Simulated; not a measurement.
# AuTmSn, r2SCAN0: a self-consistent calculation at fixed positions

Program: an electronic-structure code (development build), plane waves with its own PAW datasets. The cell matches entry 1510303 of the Crystallography Open Database, at 0.996 times its volume per atom.

## Input

Lengths are in Å, energies in eV and positions fractional. Keys for the starting density, mixing and convergence are left out.

```yaml
crystal:
  lattice:
    - [0.0, 3.29090356, 3.29090356]
    - [3.29090356, 0.0, 3.29090356]
    - [3.29090356, 3.29090356, 0.0]
  atoms:
    - { symbol: Au, position: [0.25, 0.25, 0.25] }
    - { symbol: Tm, position: [0.5, 0.5, 0.5], spin: 2.0 }
    - { symbol: Sn, position: [0.0, 0.0, 0.0] }
kpoints:
  mp_grid: { grid: [3, 3, 3], shift: [0, 0, 0] }
magnetization:
  spin_polarized: true
scf:
  occupations: { method: fermi_dirac }
hamiltonian:
  pseudopotentials: { kind: paw }
  xc: r2scan0
basis:
  ecutwfc: 500
```

## Result

The hybrid ran on the mesh above. Its free energy and density were then corrected to a 5×5×5 mesh, by adding the change that an r2SCAN run showed between the two meshes.

- Free energy: -32120.0180 eV per cell, -10706.6727 eV per atom (its zero depends on the PAW datasets)
- Valence electrons: 56
- Spin: collinear
- Total spin moment of the cell: about 2.0 μB

Electrons near each atom are the smooth valence density's integral over a sphere (radii in Å: Au 1.40, Tm 1.40, Sn 1.40). The spheres may overlap, only waves up to 11 Å⁻¹ are summed, and the values aren't ionic charges. The spin moments are the program's own, from other spheres that don't overlap.

| Atom | Electrons | Spin moment, μB |
|---|---|---|
| Au 1 | 18.10 | -0.01 |
| Tm 2 | 20.72 | 2.02 |
| Sn 3 | 12.30 | -0.01 |

Long-wave Fourier components of the smooth valence density, as its integral over the cell times exp(-iG·r), in electrons:

| h k l | d, Å | Re | Im |
|---|---|---|---|
| 0 1 0 | 3.800 | -7.76 | -14.0 |
| 1 0 0 | 3.800 | -7.76 | -14.0 |
| 1 1 1 | 3.800 | -7.76 | 14.0 |
| 0 0 1 | 3.800 | -7.76 | -14.0 |
| 0 1 1 | 3.291 | 12.5 | 0.00 |
| 1 0 1 | 3.291 | 12.5 | 0.00 |
| 1 1 0 | 3.291 | 12.5 | 0.00 |
| 1 1 2 | 2.327 | 28.1 | 0.00 |
| 1 2 1 | 2.327 | 28.1 | 0.00 |
| 1 -1 0 | 2.327 | 28.1 | 0.00 |
| 2 1 1 | 2.327 | 28.1 | 0.00 |
| 0 1 -1 | 2.327 | 28.1 | 0.00 |
| 1 0 -1 | 2.327 | 28.1 | 0.00 |
| 0 1 2 | 1.984 | -6.24 | 6.80 |

This state isn't known to be the ground state. A hybrid can settle in a wrong state on a partly filled d or f shell, so these values are doubtful.
